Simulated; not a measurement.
# As4Li8, r2SCAN: a self-consistent calculation at fixed positions

Program: an electronic-structure code (development build), plane waves with its own PAW datasets. The cell is a known structure type with other elements put in, then strained and with its atoms displaced. It was generated, and needn't be a real material.

## Input

Lengths are in Å, energies in eV and positions fractional. Keys for the starting density, mixing and convergence are left out.

```yaml
crystal:
  lattice:
    - [9.913279, 0.028171, 0.01692]
    - [0.015545, 5.480905, 0.000781]
    - [0.004953, 0.000414, 2.900591]
  atoms:
    - { symbol: As, position: [0.101543, 0.405159, 0.237581] }
    - { symbol: As, position: [0.891615, 0.606064, 0.744278] }
    - { symbol: As, position: [0.60519, 0.103262, 0.726355] }
    - { symbol: As, position: [0.389803, 0.877596, 0.240736] }
    - { symbol: Li, position: [0.063064, 0.827371, 0.253069] }
    - { symbol: Li, position: [0.94516, 0.18452, 0.752138] }
    - { symbol: Li, position: [0.555227, 0.654288, 0.76434] }
    - { symbol: Li, position: [0.431575, 0.33206, 0.240549] }
    - { symbol: Li, position: [0.72023, 0.352057, 0.242243] }
    - { symbol: Li, position: [0.286793, 0.643443, 0.741974] }
    - { symbol: Li, position: [0.214038, 0.14185, 0.748062] }
    - { symbol: Li, position: [0.78767, 0.84405, 0.290579] }
kpoints:
  mp_grid: { grid: [2, 4, 6], shift: [0.5, 0.5, 0.5] }
magnetization:
  spin_polarized: false
scf:
  occupations: { method: gaussian, width: 0.018 }
  lower_state_search: "off"
hamiltonian:
  pseudopotentials: { kind: paw }
  xc: r2scan
basis:
  ecutwfc: 500
```

## Result

- Free energy: -21100.9763 eV per cell, -1758.4147 eV per atom (its zero depends on the PAW datasets)
- Energy extrapolated to zero smearing: -21100.9752 eV per cell
- Valence electrons: 84
- k-points at the start of the run: 24
- Spin: not polarised

Electrons near each atom are the smooth valence density's integral over a sphere (radii in Å: As 1.40, Li 1.40). The spheres may overlap, only waves up to 11 Å⁻¹ are summed, and the values aren't ionic charges.

| Atom | Electrons |
|---|---|
| As 1 | 14.26 |
| As 2 | 14.30 |
| As 3 | 14.19 |
| As 4 | 14.26 |
| Li 5 | 3.04 |
| Li 6 | 3.11 |
| Li 7 | 2.99 |
| Li 8 | 2.95 |
| Li 9 | 3.26 |
| Li 10 | 3.46 |
| Li 11 | 3.19 |
| Li 12 | 3.40 |

Long-wave Fourier components of the smooth valence density, as its integral over the cell times exp(-iG·r), in electrons:

| h k l | d, Å | Re | Im |
|---|---|---|---|
| 1 0 0 | 9.913 | 0.46 | -0.20 |
| 0 1 0 | 5.481 | -1.84 | 1.85 |
| 2 0 0 | 4.957 | 9.97 | 0.81 |
| 1 1 0 | 4.808 | -24.6 | -0.30 |
| 1 -1 0 | 4.785 | -26.9 | 0.64 |
| 2 1 0 | 3.687 | -26.5 | -1.54 |
| 2 -1 0 | 3.666 | 24.5 | -0.17 |
| 3 0 0 | 3.304 | 0.98 | -0.55 |
| 0 0 1 | 2.901 | -0.71 | -0.01 |
| 3 1 0 | 2.837 | 12.4 | 1.24 |
| 3 -1 0 | 2.823 | 10.8 | 2.25 |
| 1 0 1 | 2.786 | -18.9 | -2.60 |
| 1 0 -1 | 2.781 | 20.2 | -1.67 |
| 0 2 0 | 2.740 | 2.39 | -0.15 |

This state isn't known to be the ground state.
